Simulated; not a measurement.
# Y3Ga3Mg3, HSE06: a self-consistent calculation at fixed positions

Program: an electronic-structure code (development build), plane waves with its own PAW datasets. The cell is strained, with displaced atoms. It was generated, and needn't be a real material.

## Input

Lengths are in Å, energies in eV and positions fractional. Keys for the starting density, mixing and convergence are left out.

```yaml
crystal:
  lattice:
    - [3.931621, 6.321938, 0.007983]
    - [-3.616548, 6.140031, -0.100662]
    - [0.066071, -0.03254, 4.503635]
  atoms:
    - { symbol: "Y", position: [0.547883, 0.440761, 0.508889] }
    - { symbol: "Y", position: [0.446173, 0.006098, 0.514162] }
    - { symbol: "Y", position: [0.991344, 0.592209, 0.471742] }
    - { symbol: Ga, position: [0.324054, 0.342642, 0.973789] }
    - { symbol: Ga, position: [0.642403, 0.652718, 0.9669] }
    - { symbol: Ga, position: [0.032552, 0.982775, 0.545941] }
    - { symbol: Mg, position: [0.235947, 0.76779, 0.978697] }
    - { symbol: Mg, position: [0.753025, 8.8e-05, 0.988897] }
    - { symbol: Mg, position: [0.992441, 0.235271, 0.012484] }
kpoints:
  mp_grid: { grid: [2, 2, 2], shift: [0, 0, 0] }
magnetization:
  spin_polarized: false
scf:
  occupations: { method: cold, width: 0.2931 }
hamiltonian:
  pseudopotentials: { kind: paw }
  xc: hse06
basis:
  ecutwfc: 420
```

## Result

The hybrid ran on the mesh above. Its free energy and density were then corrected to a 3×3×4 mesh, by adding the change that a PBE run showed between the two meshes.

- Free energy: -28679.9559 eV per cell, -3186.6618 eV per atom (its zero depends on the PAW datasets)
- Valence electrons: 102
- k-points at the start of the run: 8
- Spin: not polarised

Electrons near each atom are the smooth valence density's integral over a sphere (radii in Å: Y 1.40, Ga 1.40, Mg 1.40). The spheres may overlap, only waves up to 11 Å⁻¹ are summed, and the values aren't ionic charges.

| Atom | Electrons |
|---|---|
| Y 1 | 8.79 |
| Y 2 | 8.77 |
| Y 3 | 8.72 |
| Ga 4 | 12.08 |
| Ga 5 | 12.07 |
| Ga 6 | 12.07 |
| Mg 7 | 9.08 |
| Mg 8 | 8.94 |
| Mg 9 | 8.95 |

Long-wave Fourier components of the smooth valence density, as its integral over the cell times exp(-iG·r), in electrons:

| h k l | d, Å | Re | Im |
|---|---|---|---|
| 1 0 0 | 6.595 | 0.64 | -3.17 |
| 0 1 0 | 6.311 | 2.36 | 2.37 |
| 1 1 0 | 6.225 | 5.60 | 0.09 |
| 0 0 1 | 4.502 | 13.5 | 8.01 |
| 1 -1 0 | 3.769 | 17.0 | 2.43 |
| 1 0 1 | 3.749 | -4.74 | -0.67 |
| 0 1 -1 | 3.723 | -5.20 | -4.80 |
| 2 1 0 | 3.714 | 16.8 | -5.38 |
| 1 0 -1 | 3.688 | -6.93 | 2.85 |
| 1 1 -1 | 3.675 | -3.80 | -4.97 |
| 1 1 1 | 3.621 | -2.93 | 1.46 |
| 0 1 1 | 3.610 | -8.15 | 0.31 |
| 1 2 0 | 3.562 | 14.4 | 6.44 |
| 2 0 0 | 3.298 | 8.56 | -4.88 |

This state isn't known to be the ground state.
